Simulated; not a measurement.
# O8Ta2Y2, a composed functional: a self-consistent calculation at fixed positions

Program: an electronic-structure code (development build), plane waves with its own PAW datasets. The cell is strained, with displaced atoms. It was generated, and needn't be a real material.

## Input

Lengths are in Å, energies in eV and positions fractional. Keys for the starting density, mixing and convergence are left out.

```yaml
crystal:
  lattice:
    - [5.383808, -0.011171, -0.067283]
    - [-0.011491, 5.459234, -0.01408]
    - [-0.648868, -0.011909, 5.044688]
  atoms:
    - { symbol: O, position: [0.497411, 0.441953, 0.273913] }
    - { symbol: O, position: [0.013061, 0.427085, 0.73226] }
    - { symbol: O, position: [0.509517, 0.564528, 0.742482] }
    - { symbol: O, position: [0.990599, 0.57375, 0.258933] }
    - { symbol: Ta, position: [0.258588, 0.302839, 0.998694] }
    - { symbol: Ta, position: [0.747377, 0.697961, 0.995759] }
    - { symbol: "Y", position: [0.254895, 0.755336, 0.505513] }
    - { symbol: "Y", position: [0.74664, 0.257176, 0.506331] }
    - { symbol: O, position: [0.091603, 0.092353, 0.236609] }
    - { symbol: O, position: [0.405664, 0.089829, 0.758775] }
    - { symbol: O, position: [0.892948, 0.92244, 0.742973] }
    - { symbol: O, position: [0.607714, 0.925442, 0.251534] }
kpoints:
  mp_grid: { grid: [4, 4, 4], shift: [0.5, 0.0, 0.0] }
magnetization:
  spin_polarized: false
scf:
  occupations: { method: fermi_dirac, width: 0.0562 }
  lower_state_search: "off"
hamiltonian:
  pseudopotentials: { kind: paw }
  xc: { exchange: { b88: 0.44, rpw86: 0.56 }, correlation: pbe }
basis:
  ecutwfc: 420
```

## Result

- Free energy: -32313.7804 eV per cell, -2692.8150 eV per atom (its zero depends on the PAW datasets)
- Energy extrapolated to zero smearing: -32313.7804 eV per cell
- Valence electrons: 96
- k-points at the start of the run: 32
- Spin: not polarised

Electrons near each atom are the smooth valence density's integral over a sphere (radii in Å: O 0.95, Ta 1.40, Y 1.40). The spheres may overlap, only waves up to 11 Å⁻¹ are summed, and the values aren't ionic charges.

| Atom | Electrons |
|---|---|
| O 1 | 5.89 |
| O 2 | 5.90 |
| O 3 | 5.94 |
| O 4 | 5.88 |
| Ta 5 | 11.82 |
| Ta 6 | 11.86 |
| Y 7 | 9.23 |
| Y 8 | 9.47 |
| O 9 | 5.68 |
| O 10 | 5.73 |
| O 11 | 5.68 |
| O 12 | 5.68 |

Long-wave Fourier components of the smooth valence density, as the integral over the cell of the density times exp(-iG·r), in electrons:

| h k l | d, Å | Re | Im |
|---|---|---|---|
| 0 1 0 | 5.459 | -7.33 | -0.69 |
| 1 0 0 | 5.331 | -1.03 | 0.99 |
| 0 0 1 | 5.036 | 1.65 | 0.92 |
| 1 0 -1 | 3.947 | -0.32 | 0.03 |
| 1 -1 0 | 3.823 | 9.04 | 0.31 |
| 1 1 0 | 3.805 | -8.04 | 0.41 |
| 0 1 -1 | 3.711 | -3.34 | -0.15 |
| 0 1 1 | 3.692 | -2.41 | -0.22 |
| 1 0 1 | 3.429 | 0.17 | -1.10 |
| 1 1 -1 | 3.199 | -24.4 | 0.17 |
| 1 -1 -1 | 3.198 | 24.5 | -0.02 |
| 1 -1 1 | 2.913 | 21.9 | -0.18 |
| 1 1 1 | 2.895 | -21.9 | 0.02 |
| 0 2 0 | 2.730 | 1.03 | -0.28 |

This state isn't known to be the ground state.
